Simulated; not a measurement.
# H, LDA: a self-consistent calculation at fixed positions

Program: an electronic-structure code (development build), plane waves with its own PAW datasets. The cell is a known structure type with other elements put in, then strained and with its atoms displaced. It was generated, and needn't be a real material.

## Input

Lengths are in Å, energies in eV and positions fractional. Keys for the starting density, mixing and convergence are left out.

```yaml
crystal:
  lattice:
    - [0.001079, 1.47587, 1.474807]
    - [1.482391, -0.006806, 1.482692]
    - [1.48059, 1.481954, -0.005006]
  atoms:
    - { symbol: H, position: [0.993625, 0.996885, 0.999984] }
kpoints:
  mp_grid: { grid: [10, 10, 10], shift: [0.0, 0.0, 0.5] }
magnetization:
  spin_polarized: false
scf:
  occupations: { method: fermi_dirac }
  lower_state_search: "off"
hamiltonian:
  pseudopotentials: { kind: paw }
  xc: lda
basis:
  ecutwfc: 420
```

## Result

- Free energy: -14.1013 eV per cell, -14.1013 eV per atom (its zero depends on the PAW datasets)
- Energy extrapolated to zero smearing: -14.0973 eV per cell
- Valence electrons: 1
- k-points at the start of the run: 500
- Spin: not polarised

Electrons near each atom are the smooth valence density's integral over a sphere (radii in Å: H 0.66). The spheres may overlap, only waves up to 11 Å⁻¹ are summed, and the values aren't ionic charges.

| Atom | Electrons |
|---|---|
| H 1 | 0.40 |

Long-wave Fourier components of the smooth valence density, as its integral over the cell times exp(-iG·r), in electrons:

| h k l | d, Å | Re | Im |
|---|---|---|---|
| 0 1 0 | 1.717 | 0.20 | 0.00 |
| 0 0 1 | 1.714 | 0.20 | 0.00 |
| 1 1 1 | 1.707 | 0.20 | 0.01 |
| 1 0 0 | 1.705 | 0.20 | 0.01 |
| 1 0 1 | 1.482 | 0.14 | 0.01 |
| 1 1 0 | 1.481 | 0.14 | 0.01 |
| 0 1 1 | 1.481 | 0.14 | 0.00 |
| 0 1 -1 | 1.052 | 0.06 | 0.00 |
| 1 2 1 | 1.048 | 0.06 | 0.00 |
| 1 -1 0 | 1.048 | 0.06 | 0.00 |
| 1 1 2 | 1.047 | 0.06 | 0.00 |
| 1 0 -1 | 1.046 | 0.06 | 0.00 |
| 2 1 1 | 1.043 | 0.06 | 0.01 |
| 1 -1 1 | 0.896 | 0.04 | 0.00 |

This state isn't known to be the ground state.
